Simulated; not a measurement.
# Ag4S12Ta4, revPBE: a self-consistent calculation at fixed positions

Program: an electronic-structure code (development build), plane waves with its own PAW datasets. The cell is strained, with displaced atoms. It was generated, and needn't be a real material.

## Input

Lengths are in Å, energies in eV and positions fractional. Keys for the starting density, mixing and convergence are left out.

```yaml
crystal:
  lattice:
    - [6.720259, 0.065102, -0.007861]
    - [1.612269, -7.039456, 0.040728]
    - [3.369152, 0.079605, -7.917369]
  atoms:
    - { symbol: Ag, position: [0.133075, 0.999809, 0.742374] }
    - { symbol: Ag, position: [0.612278, 0.019994, 0.763029] }
    - { symbol: Ag, position: [0.40054, 0.986832, 0.249008] }
    - { symbol: Ag, position: [0.880517, 0.983154, 0.24813] }
    - { symbol: S, position: [0.43097, 0.20377, 0.02523] }
    - { symbol: S, position: [0.940604, 0.220869, 0.018447] }
    - { symbol: S, position: [0.291563, 0.791568, 0.507946] }
    - { symbol: S, position: [0.806547, 0.784219, 0.501827] }
    - { symbol: S, position: [0.412031, 0.626963, 0.831871] }
    - { symbol: S, position: [0.928923, 0.639563, 0.837887] }
    - { symbol: S, position: [0.505502, 0.35082, 0.32937] }
    - { symbol: S, position: [0.978104, 0.358911, 0.324344] }
    - { symbol: Ta, position: [0.123124, 0.468684, 0.014137] }
    - { symbol: Ta, position: [0.622981, 0.474492, 0.003359] }
    - { symbol: Ta, position: [0.09786, 0.52631, 0.51428] }
    - { symbol: Ta, position: [0.60713, 0.498244, 0.512455] }
    - { symbol: S, position: [0.219516, 0.65199, 0.184813] }
    - { symbol: S, position: [0.731984, 0.667512, 0.191065] }
    - { symbol: S, position: [0.31841, 0.336899, 0.676511] }
    - { symbol: S, position: [0.801062, 0.358342, 0.692957] }
kpoints:
  mp_grid: { grid: [3, 3, 3], shift: [0.0, 0.0, 0.0] }
magnetization:
  spin_polarized: false
scf:
  occupations: { method: tetrahedron }
  lower_state_search: "off"
hamiltonian:
  pseudopotentials: { kind: paw }
  xc: revpbe
basis:
  ecutwfc: 420
```

## Result

- Free energy: -81015.5687 eV per cell, -4050.7784 eV per atom (its zero depends on the PAW datasets)
- Valence electrons: 200
- k-points at the start of the run: 14
- Spin: not polarised

Electrons near each atom are the smooth valence density's integral over a sphere (radii in Å: Ag 1.40, S 1.32, Ta 1.40). The spheres may overlap, only waves up to 11 Å⁻¹ are summed, and the values aren't ionic charges.

| Atom | Electrons |
|---|---|
| Ag 1 | 17.99 |
| Ag 2 | 17.95 |
| Ag 3 | 18.04 |
| Ag 4 | 18.00 |
| S 5 | 5.54 |
| S 6 | 5.53 |
| S 7 | 5.48 |
| S 8 | 5.45 |
| S 9 | 5.50 |
| S 10 | 5.46 |
| S 11 | 5.47 |
| S 12 | 5.50 |
| Ta 13 | 11.39 |
| Ta 14 | 11.18 |
| Ta 15 | 11.17 |
| Ta 16 | 11.35 |
| S 17 | 5.45 |
| S 18 | 5.36 |
| S 19 | 5.48 |
| S 20 | 5.53 |

Long-wave Fourier components of the smooth valence density, as its integral over the cell times exp(-iG·r), in electrons:

| h k l | d, Å | Re | Im |
|---|---|---|---|
| 0 0 1 | 7.913 | 1.12 | -0.90 |
| 0 1 0 | 7.054 | 5.44 | -1.33 |
| 1 0 1 | 6.074 | 2.53 | -0.41 |
| 1 0 0 | 6.054 | -1.89 | 0.77 |
| 0 1 -1 | 5.297 | -4.36 | -8.81 |
| 0 1 1 | 5.235 | 5.59 | -11.7 |
| 1 1 0 | 5.134 | -1.59 | 3.00 |
| 1 1 1 | 5.118 | -1.21 | 3.39 |
| 1 -1 1 | 4.218 | 4.38 | 3.28 |
| 1 -1 0 | 4.195 | -4.98 | -5.21 |
| 1 0 2 | 4.122 | -1.75 | -4.01 |
| 1 0 -1 | 4.103 | -4.46 | 1.45 |
| 0 0 2 | 3.957 | -29.2 | -4.66 |
| 1 1 -1 | 3.790 | -4.35 | -2.21 |

This state isn't known to be the ground state.
